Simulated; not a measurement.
# Eu4O4, PBE: a self-consistent calculation at fixed positions

Program: an electronic-structure code (development build), plane waves with its own PAW datasets. The cell is strained, with displaced atoms. It was generated, and needn't be a real material.

## Input

Lengths are in Å, energies in eV and positions fractional. Keys for the starting density, mixing and convergence are left out.

```yaml
crystal:
  lattice:
    - [-2.5774, -0.073279, 2.580152]
    - [2.560796, -5.387906, 2.710106]
    - [2.52647, 5.207023, 2.382666]
  atoms:
    - { symbol: Eu, position: [0.972985, 0.974927, 0.003373] }
    - { symbol: Eu, position: [0.026806, 0.506176, 0.49155] }
    - { symbol: Eu, position: [0.516675, 0.99413, 0.501361] }
    - { symbol: Eu, position: [0.501293, 0.498021, 0.006631] }
    - { symbol: O, position: [0.01706, 0.254523, 0.742827] }
    - { symbol: O, position: [0.024084, 0.760627, 0.264025] }
    - { symbol: O, position: [0.516656, 0.238518, 0.260899] }
    - { symbol: O, position: [0.461077, 0.750182, 0.74282] }
kpoints:
  mp_grid: { grid: [5, 3, 3], shift: [0.0, 0.0, 0.0] }
magnetization:
  spin_polarized: false
scf:
  occupations: { method: fermi_dirac }
  lower_state_search: "off"
hamiltonian:
  pseudopotentials: { kind: paw }
  xc: pbe
basis:
  ecutwfc: 420
```

## Result

- Free energy: -37321.4536 eV per cell, -4665.1817 eV per atom (its zero depends on the PAW datasets)
- Energy extrapolated to zero smearing: -37319.9359 eV per cell
- Valence electrons: 92
- k-points at the start of the run: 23
- Spin: not polarised

Electrons near each atom are the smooth valence density's integral over a sphere (radii in Å: Eu 1.40, O 0.95). The spheres may overlap, only waves up to 11 Å⁻¹ are summed, and the values aren't ionic charges.

| Atom | Electrons |
|---|---|
| Eu 1 | 14.80 |
| Eu 2 | 14.81 |
| Eu 3 | 14.80 |
| Eu 4 | 14.79 |
| O 5 | 5.55 |
| O 6 | 5.60 |
| O 7 | 5.57 |
| O 8 | 5.59 |

Long-wave Fourier components of the smooth valence density, as its integral over the cell times exp(-iG·r), in electrons:

| h k l | d, Å | Re | Im |
|---|---|---|---|
| 0 1 0 | 6.089 | 0.45 | 3.17 |
| 0 0 1 | 5.816 | -1.39 | -1.51 |
| 0 1 -1 | 5.289 | -0.29 | 0.63 |
| 1 0 0 | 3.645 | -0.17 | -0.69 |
| 0 1 1 | 3.596 | -0.15 | 0.78 |
| 0 2 -1 | 3.230 | 1.01 | 4.69 |
| 1 1 0 | 3.159 | 1.35 | 6.12 |
| 1 0 -1 | 3.120 | -1.48 | 2.70 |
| 0 1 -2 | 3.106 | -0.38 | 2.97 |
| 1 -1 0 | 3.097 | -1.81 | 2.57 |
| 1 1 -1 | 3.058 | 20.3 | 1.05 |
| 1 0 1 | 3.058 | 1.22 | 2.25 |
| 0 2 0 | 3.044 | 20.5 | 3.46 |
| 1 -1 1 | 2.947 | 20.5 | -2.11 |

This state isn't known to be the ground state.
